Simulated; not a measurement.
# Zn2Al4Se8, a composed functional: a self-consistent calculation at fixed positions

Program: an electronic-structure code (development build), plane waves with its own PAW datasets. The cell is disordered. It was generated, and needn't be a real material.

## Input

Lengths are in Å, energies in eV and positions fractional. Keys for the starting density, mixing and convergence are left out.

```yaml
crystal:
  lattice:
    - [7.379264, 0.545913, 1.013773]
    - [0.52373, 7.00767, -1.347206]
    - [-0.260426, -0.020634, 6.931622]
  atoms:
    - { symbol: Zn, position: [0.753343, 0.345239, 0.097044] }
    - { symbol: Zn, position: [0.386493, 0.542036, 0.058243] }
    - { symbol: Al, position: [0.926423, 0.028453, 0.754197] }
    - { symbol: Al, position: [0.534148, 0.178933, 0.760094] }
    - { symbol: Se, position: [0.973288, 0.996251, 0.168449] }
    - { symbol: Se, position: [0.48826, 0.508002, 0.463154] }
    - { symbol: Se, position: [0.589363, 0.922729, 0.20391] }
    - { symbol: Se, position: [0.273646, 0.227738, 0.247978] }
    - { symbol: Se, position: [0.866618, 0.682682, 0.363129] }
    - { symbol: Se, position: [0.275319, 0.846581, 0.842099] }
    - { symbol: Se, position: [0.005246, 0.58862, 0.933127] }
    - { symbol: Se, position: [0.847962, 0.349345, 0.553711] }
    - { symbol: Al, position: [0.673965, 0.739304, 0.773283] }
    - { symbol: Al, position: [0.21782, 0.832889, 0.422365] }
kpoints:
  mp_grid: { grid: [3, 3, 3], shift: [0.5, 0.0, 0.0] }
magnetization:
  spin_polarized: false
scf:
  occupations: { method: fermi_dirac, width: 0.0311 }
  lower_state_search: "off"
hamiltonian:
  pseudopotentials: { kind: paw }
  xc: { exchange: { rpw86: 0.53, rpbe: 0.47 }, correlation: pbe }
basis:
  ecutwfc: 420
```

## Result

- Free energy: -52765.6543 eV per cell, -3768.9753 eV per atom (its zero depends on the PAW datasets)
- Energy extrapolated to zero smearing: -52765.6313 eV per cell
- Valence electrons: 164
- k-points at the start of the run: 14
- Spin: not polarised

Electrons near each atom are the smooth valence density's integral over a sphere (radii in Å: Zn 1.40, Al 1.40, Se 1.40). The spheres may overlap, only waves up to 11 Å⁻¹ are summed, and the values aren't ionic charges.

| Atom | Electrons |
|---|---|
| Zn 1 | 10.86 |
| Zn 2 | 10.88 |
| Al 3 | 1.67 |
| Al 4 | 1.59 |
| Se 5 | 14.70 |
| Se 6 | 14.73 |
| Se 7 | 14.68 |
| Se 8 | 14.63 |
| Se 9 | 14.73 |
| Se 10 | 14.75 |
| Se 11 | 14.71 |
| Se 12 | 14.72 |
| Al 13 | 1.61 |
| Al 14 | 1.61 |

Long-wave Fourier components of the smooth valence density, as its integral over the cell times exp(-iG·r), in electrons:

| h k l | d, Å | Re | Im |
|---|---|---|---|
| 1 0 0 | 7.358 | 7.10 | 7.71 |
| 0 1 0 | 6.950 | -16.6 | 10.1 |
| 0 0 1 | 6.752 | 13.2 | -37.7 |
| 1 1 0 | 5.450 | 8.83 | -7.48 |
| 0 1 -1 | 5.441 | 23.5 | 21.2 |
| 1 0 1 | 5.316 | 18.0 | -11.7 |
| 1 -1 0 | 4.731 | -1.33 | -11.2 |
| 1 0 -1 | 4.692 | -4.32 | -22.6 |
| 0 1 1 | 4.407 | 4.04 | 0.32 |
| 1 1 -1 | 4.396 | -9.43 | -5.65 |
| 1 -1 1 | 4.354 | -9.87 | -33.4 |
| 1 1 1 | 4.101 | 14.7 | 28.1 |
| 2 0 0 | 3.679 | 4.44 | 33.7 |
| 1 -1 -1 | 3.525 | -21.7 | 40.4 |

This state isn't known to be the ground state.
